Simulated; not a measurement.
# P2Zn2CuO8, r2SCAN: a self-consistent calculation at fixed positions

Program: an electronic-structure code (development build), plane waves with its own PAW datasets. The cell is a known structure type with other elements put in, at an estimated volume. It was generated, and needn't be a real material.

## Input

Lengths are in Å, energies in eV and positions fractional. Keys for the starting density, mixing and convergence are left out.

```yaml
crystal:
  lattice:
    - [5.000835, 0.0, 0.0]
    - [0.373904, 6.564499, 0.0]
    - [-1.958929, -1.686593, 4.522407]
  atoms:
    - { symbol: P, position: [0.8647, 0.2761, 0.138] }
    - { symbol: P, position: [0.1353, 0.7239, 0.862] }
    - { symbol: Zn, position: [0.2303, 0.1857, 0.7357] }
    - { symbol: Zn, position: [0.7697, 0.8143, 0.2643] }
    - { symbol: Cu, position: [0.5, 0.5, 0.5] }
    - { symbol: O, position: [0.6336, 0.1554, 0.7986] }
    - { symbol: O, position: [0.3664, 0.8446, 0.2014] }
    - { symbol: O, position: [0.1838, 0.3332, 0.129] }
    - { symbol: O, position: [0.8162, 0.6668, 0.871] }
    - { symbol: O, position: [0.733, 0.5045, 0.2921] }
    - { symbol: O, position: [0.267, 0.4955, 0.7079] }
    - { symbol: O, position: [0.9082, 0.1212, 0.3429] }
    - { symbol: O, position: [0.0918, 0.8788, 0.6571] }
kpoints:
  mp_grid: { grid: [4, 3, 4], shift: [0.0, 0.0, 0.0] }
magnetization:
  spin_polarized: false
scf:
  occupations: { method: gaussian, width: 0.0551 }
  lower_state_search: "off"
hamiltonian:
  pseudopotentials: { kind: paw }
  xc: r2scan
basis:
  ecutwfc: 500
```

## Result

- Free energy: -19352.0249 eV per cell, -1488.6173 eV per atom (its zero depends on the PAW datasets)
- Energy extrapolated to zero smearing: -19352.0186 eV per cell
- Valence electrons: 101
- k-points at the start of the run: 26
- Spin: not polarised

Electrons near each atom are the smooth valence density's integral over a sphere (radii in Å: P 1.39, Zn 1.40, Cu 1.40, O 0.95). The spheres may overlap, only waves up to 11 Å⁻¹ are summed, and the values aren't ionic charges.

| Atom | Electrons |
|---|---|
| P 1 | 7.44 |
| P 2 | 7.44 |
| Zn 3 | 11.70 |
| Zn 4 | 11.70 |
| Cu 5 | 19.09 |
| O 6 | 5.79 |
| O 7 | 5.79 |
| O 8 | 5.79 |
| O 9 | 5.79 |
| O 10 | 5.84 |
| O 11 | 5.84 |
| O 12 | 5.83 |
| O 13 | 5.83 |

Long-wave Fourier components of the smooth valence density, as its integral over the cell times exp(-iG·r), in electrons:

| h k l | d, Å | Re | Im |
|---|---|---|---|
| 0 1 0 | 6.151 | -12.6 | 0.00 |
| 1 0 0 | 4.617 | -5.42 | 0.00 |
| 0 0 1 | 4.522 | -12.8 | 0.00 |
| 0 1 -1 | 4.463 | 1.98 | 0.00 |
| 1 0 -1 | 4.104 | -7.88 | 0.00 |
| 1 1 -1 | 3.876 | -11.1 | 0.00 |
| 1 -1 0 | 3.851 | 29.4 | 0.00 |
| 1 1 0 | 3.553 | 5.43 | 0.00 |
| 0 1 1 | 3.155 | 20.7 | 0.00 |
| 0 2 -1 | 3.095 | -40.9 | 0.00 |
| 1 -1 -1 | 3.086 | -29.3 | 0.00 |
| 0 2 0 | 3.075 | 1.56 | 0.00 |
| 1 2 -1 | 2.810 | 22.9 | 0.00 |
| 1 -1 1 | 2.799 | -6.83 | 0.00 |

This state isn't known to be the ground state.
